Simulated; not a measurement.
# S2PtRb2, a composed functional: a self-consistent calculation at fixed positions

Program: an electronic-structure code (development build), plane waves with its own PAW datasets. The cell matches entry 1534324 of the Crystallography Open Database, at 0.996 times its volume per atom.

## Input

Lengths are in Å, energies in eV and positions fractional. Keys for the starting density, mixing and convergence are left out.

```yaml
crystal:
  lattice:
    - [0.0, 0.0, 3.635163]
    - [4.928442, -3.66013, 1.817582]
    - [4.928442, 3.66013, -1.817582]
  atoms:
    - { symbol: S, position: [0.705, 0.795, 0.205] }
    - { symbol: S, position: [0.295, 0.205, 0.795] }
    - { symbol: Pt, position: [0.0, 0.0, 0.0] }
    - { symbol: Rb, position: [0.5, 0.685, 0.685] }
    - { symbol: Rb, position: [0.5, 0.315, 0.315] }
kpoints:
  mp_grid: { grid: [6, 3, 3], shift: [0.5, 0.0, 0.0] }
magnetization:
  spin_polarized: false
scf:
  occupations: { method: fermi_dirac, width: 0.0923 }
  lower_state_search: "off"
hamiltonian:
  pseudopotentials: { kind: paw }
  xc: { exchange: b88, correlation: lyp }
basis:
  ecutwfc: 420
```

## Result

- Free energy: -20926.3003 eV per cell, -4185.2601 eV per atom (its zero depends on the PAW datasets)
- Energy extrapolated to zero smearing: -20926.3001 eV per cell
- Valence electrons: 48
- k-points at the start of the run: 18
- Spin: not polarised

Electrons near each atom are the smooth valence density's integral over a sphere (radii in Å: S 1.32, Pt 1.40, Rb 1.40). The spheres may overlap, only waves up to 11 Å⁻¹ are summed, and the values aren't ionic charges.

| Atom | Electrons |
|---|---|
| S 1 | 5.49 |
| S 2 | 5.49 |
| Pt 3 | 17.19 |
| Rb 4 | 7.48 |
| Rb 5 | 7.48 |

Long-wave Fourier components of the smooth valence density, as its integral over the cell times exp(-iG·r), in electrons:

| h k l | d, Å | Re | Im |
|---|---|---|---|
| 0 0 1 | 5.877 | 12.8 | 0.00 |
| 0 1 0 | 5.877 | 12.8 | 0.00 |
| 0 1 1 | 4.928 | 15.0 | 0.00 |
| 0 1 -1 | 3.660 | 17.0 | 0.00 |
| 1 1 0 | 3.411 | 9.36 | 0.00 |
| 1 0 -1 | 3.411 | 9.36 | 0.00 |
| 1 0 0 | 3.256 | 0.91 | 0.00 |
| 1 1 -1 | 3.256 | 0.91 | 0.00 |
| 0 1 2 | 2.998 | 19.9 | 0.00 |
| 0 2 1 | 2.998 | 19.9 | 0.00 |
| 0 0 2 | 2.938 | 0.71 | 0.00 |
| 0 2 0 | 2.938 | 0.71 | 0.00 |
| 1 0 -2 | 2.717 | 13.7 | 0.00 |
| 1 1 1 | 2.717 | 13.7 | 0.00 |

This state isn't known to be the ground state.
